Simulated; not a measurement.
# CeRuGa3, PBE: a self-consistent calculation at fixed positions

Program: an electronic-structure code (development build), plane waves with its own PAW datasets. The cell is a known structure type with other elements put in, then strained and with its atoms displaced. It was generated, and needn't be a real material.

## Input

Lengths are in Å, energies in eV and positions fractional. Keys for the starting density, mixing and convergence are left out.

```yaml
crystal:
  lattice:
    - [0.005305, 4.239901, -0.003606]
    - [4.241162, 0.005305, 0.010581]
    - [2.110237, 2.127032, -5.197042]
  atoms:
    - { symbol: Ce, position: [0.192582, 0.154816, 0.726328] }
    - { symbol: Ru, position: [0.472289, 0.516544, 0.918596] }
    - { symbol: Ga, position: [0.871896, 0.373404, 0.235626] }
    - { symbol: Ga, position: [0.411497, 0.866485, 0.261095] }
    - { symbol: Ga, position: [0.784134, 0.672653, 0.478424] }
kpoints:
  mp_grid: { grid: [5, 5, 4], shift: [0.5, 0.5, 0.0] }
magnetization:
  spin_polarized: false
scf:
  occupations: { method: fermi_dirac, width: 0.0244 }
  lower_state_search: "off"
hamiltonian:
  pseudopotentials: { kind: paw }
  xc: pbe
basis:
  ecutwfc: 420
```

## Result

- Free energy: -23803.9218 eV per cell, -4760.7844 eV per atom (its zero depends on the PAW datasets)
- Energy extrapolated to zero smearing: -23803.9142 eV per cell
- Valence electrons: 67
- k-points at the start of the run: 51
- Spin: not polarised

Electrons near each atom are the smooth valence density's integral over a sphere (radii in Å: Ce 1.40, Ru 1.40, Ga 1.40). The spheres may overlap, only waves up to 11 Å⁻¹ are summed, and the values aren't ionic charges.

| Atom | Electrons |
|---|---|
| Ce 1 | 9.41 |
| Ru 2 | 15.24 |
| Ga 3 | 12.35 |
| Ga 4 | 12.20 |
| Ga 5 | 12.72 |

Long-wave Fourier components of the smooth valence density, as its integral over the cell times exp(-iG·r), in electrons:

| h k l | d, Å | Re | Im |
|---|---|---|---|
| 0 0 1 | 5.200 | -0.51 | -9.04 |
| 0 1 0 | 3.934 | -13.3 | 5.17 |
| 1 0 1 | 3.929 | -0.95 | -12.0 |
| 1 0 0 | 3.924 | -8.80 | 3.80 |
| 0 1 1 | 3.920 | -0.80 | -9.55 |
| 1 1 1 | 3.002 | 2.55 | 8.04 |
| 1 -1 0 | 2.995 | 2.76 | -1.83 |
| 0 1 -1 | 2.691 | -8.66 | -5.88 |
| 1 0 2 | 2.686 | -2.78 | -0.32 |
| 1 0 -1 | 2.682 | -15.3 | -6.40 |
| 0 1 2 | 2.678 | -15.7 | 3.13 |
| 1 1 0 | 2.603 | -2.93 | -20.9 |
| 1 -1 1 | 2.600 | 1.13 | 30.0 |
| 0 0 2 | 2.600 | -7.38 | 8.07 |

This state isn't known to be the ground state.
